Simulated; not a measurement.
# Ru4Sb4S4, r2SCAN: a self-consistent calculation at fixed positions

Program: an electronic-structure code (development build), plane waves with its own PAW datasets. The cell is a known structure type with other elements put in, at an estimated volume. It was generated, and needn't be a real material.

## Input

Lengths are in Å, energies in eV and positions fractional. Keys for the starting density, mixing and convergence are left out.

```yaml
crystal:
  lattice:
    - [5.960454, 0.0, 0.0]
    - [0.0, 5.960454, 0.0]
    - [0.0, 0.0, 5.960454]
  atoms:
    - { symbol: Ru, position: [0.9933, 0.2612, 0.0022] }
    - { symbol: Ru, position: [0.0067, 0.7388, 0.5022] }
    - { symbol: Ru, position: [0.5067, 0.2612, 0.5022] }
    - { symbol: Ru, position: [0.4933, 0.7388, 0.0022] }
    - { symbol: Sb, position: [0.3776, 0.6276, 0.3776] }
    - { symbol: Sb, position: [0.6224, 0.3724, 0.8776] }
    - { symbol: Sb, position: [0.1224, 0.6276, 0.8776] }
    - { symbol: Sb, position: [0.8776, 0.3724, 0.3776] }
    - { symbol: S, position: [0.6224, 0.8724, 0.6224] }
    - { symbol: S, position: [0.3776, 0.1276, 0.1224] }
    - { symbol: S, position: [0.8776, 0.8724, 0.1224] }
    - { symbol: S, position: [0.1224, 0.1276, 0.6224] }
kpoints:
  mp_grid: { grid: [3, 3, 3], shift: [0.0, 0.0, 0.0] }
magnetization:
  spin_polarized: false
scf:
  occupations: { method: fermi_dirac }
  lower_state_search: "off"
hamiltonian:
  pseudopotentials: { kind: paw }
  xc: r2scan
basis:
  ecutwfc: 500
```

## Result

- Free energy: -53183.0205 eV per cell, -4431.9184 eV per atom (its zero depends on the PAW datasets)
- Energy extrapolated to zero smearing: -53182.8142 eV per cell
- Valence electrons: 148
- k-points at the start of the run: 8
- Spin: not polarised

Electrons near each atom are the smooth valence density's integral over a sphere (radii in Å: Ru 1.40, Sb 1.40, S 1.32). The spheres may overlap, only waves up to 11 Å⁻¹ are summed, and the values aren't ionic charges.

| Atom | Electrons |
|---|---|
| Ru 1 | 15.58 |
| Ru 2 | 15.58 |
| Ru 3 | 15.58 |
| Ru 4 | 15.58 |
| Sb 5 | 13.53 |
| Sb 6 | 13.53 |
| Sb 7 | 13.53 |
| Sb 8 | 13.53 |
| S 9 | 5.39 |
| S 10 | 5.39 |
| S 11 | 5.39 |
| S 12 | 5.39 |

Long-wave Fourier components of the smooth valence density, as the integral over the cell of the density times exp(-iG·r), in electrons:

| h k l | d, Å | Re | Im |
|---|---|---|---|
| 0 1 0 | 5.960 | -26.1 | 0.00 |
| 1 1 0 | 4.215 | 16.6 | 0.00 |
| 1 -1 0 | 4.215 | -16.6 | 0.00 |
| 1 1 1 | 3.441 | -10.2 | -24.0 |
| 1 1 -1 | 3.441 | 10.2 | -24.0 |
| 1 -1 1 | 3.441 | 10.2 | 24.0 |
| 1 -1 -1 | 3.441 | -10.2 | 24.0 |
| 0 0 2 | 2.980 | 40.1 | 23.8 |
| 0 2 0 | 2.980 | -39.7 | 0.00 |
| 2 0 0 | 2.980 | 39.9 | 0.00 |
| 0 1 2 | 2.666 | -3.26 | -27.8 |
| 0 1 -2 | 2.666 | -3.26 | 27.8 |
| 1 2 0 | 2.666 | -28.2 | 0.00 |
| 1 -2 0 | 2.666 | 28.2 | 0.00 |

This state isn't known to be the ground state.
